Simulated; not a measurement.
# Si2Mg2Cl8, r2SCAN: a self-consistent calculation at fixed positions

Program: an electronic-structure code (development build), plane waves with its own PAW datasets. The cell is a known structure type with other elements put in, at an estimated volume. It was generated, and needn't be a real material.

## Input

Lengths are in Å, energies in eV and positions fractional. Keys for the starting density, mixing and convergence are left out.

```yaml
crystal:
  lattice:
    - [4.641476, 0.0, 0.0]
    - [2.320738, -8.160304, 0.0]
    - [0.0, 0.0, -6.547484]
  atoms:
    - { symbol: Si, position: [0.85167, 0.29666, 0.4638] }
    - { symbol: Si, position: [0.14833, 0.70334, 0.9638] }
    - { symbol: Mg, position: [0.41428, 0.17144, 0.0] }
    - { symbol: Mg, position: [0.58572, 0.82856, 0.5] }
    - { symbol: Cl, position: [0.3044, 0.3912, 0.1947] }
    - { symbol: Cl, position: [0.6956, 0.6088, 0.6947] }
    - { symbol: Cl, position: [0.3346, 0.3308, 0.7347] }
    - { symbol: Cl, position: [0.6654, 0.6692, 0.2347] }
    - { symbol: Cl, position: [0.475, 0.05, 0.3105] }
    - { symbol: Cl, position: [0.525, 0.95, 0.8105] }
    - { symbol: Cl, position: [0.9212, 0.1576, 0.0079] }
    - { symbol: Cl, position: [0.0788, 0.8424, 0.5079] }
kpoints:
  mp_grid: { grid: [4, 3, 3], shift: [0.5, 0.0, 0.0] }
magnetization:
  spin_polarized: false
scf:
  occupations: { method: fermi_dirac }
  lower_state_search: "off"
hamiltonian:
  pseudopotentials: { kind: paw }
  xc: r2scan
basis:
  ecutwfc: 500
```

## Result

- Free energy: -13809.0322 eV per cell, -1150.7527 eV per atom (its zero depends on the PAW datasets)
- Energy extrapolated to zero smearing: -13809.0322 eV per cell
- Valence electrons: 84
- k-points at the start of the run: 12
- Spin: not polarised

Electrons near each atom are the smooth valence density's integral over a sphere (radii in Å: Si 1.40, Mg 1.40, Cl 1.28). The spheres may overlap, only waves up to 11 Å⁻¹ are summed, and the values aren't ionic charges.

| Atom | Electrons |
|---|---|
| Si 1 | 2.26 |
| Si 2 | 2.26 |
| Mg 3 | 10.04 |
| Mg 4 | 10.04 |
| Cl 5 | 6.26 |
| Cl 6 | 6.26 |
| Cl 7 | 6.27 |
| Cl 8 | 6.27 |
| Cl 9 | 6.39 |
| Cl 10 | 6.39 |
| Cl 11 | 6.34 |
| Cl 12 | 6.34 |

Long-wave Fourier components of the smooth valence density, as its integral over the cell times exp(-iG·r), in electrons:

| h k l | d, Å | Re | Im |
|---|---|---|---|
| 0 1 0 | 8.160 | 10.1 | 0.00 |
| 0 1 1 | 5.107 | -1.54 | -20.4 |
| 0 1 -1 | 5.107 | 1.54 | -20.4 |
| 1 0 0 | 4.464 | -21.6 | 0.00 |
| 1 1 0 | 4.464 | -21.6 | 0.00 |
| 0 2 0 | 4.080 | -10.6 | 0.00 |
| 1 0 1 | 3.689 | -0.81 | -7.26 |
| 1 0 -1 | 3.689 | 0.81 | -7.26 |
| 1 1 1 | 3.689 | 0.81 | 7.26 |
| 1 1 -1 | 3.689 | -0.81 | 7.26 |
| 1 2 0 | 3.531 | 7.30 | 0.00 |
| 1 -1 0 | 3.531 | 7.30 | 0.00 |
| 0 2 1 | 3.463 | -4.10 | -17.6 |
| 0 2 -1 | 3.463 | 4.10 | -17.6 |

This state isn't known to be the ground state.
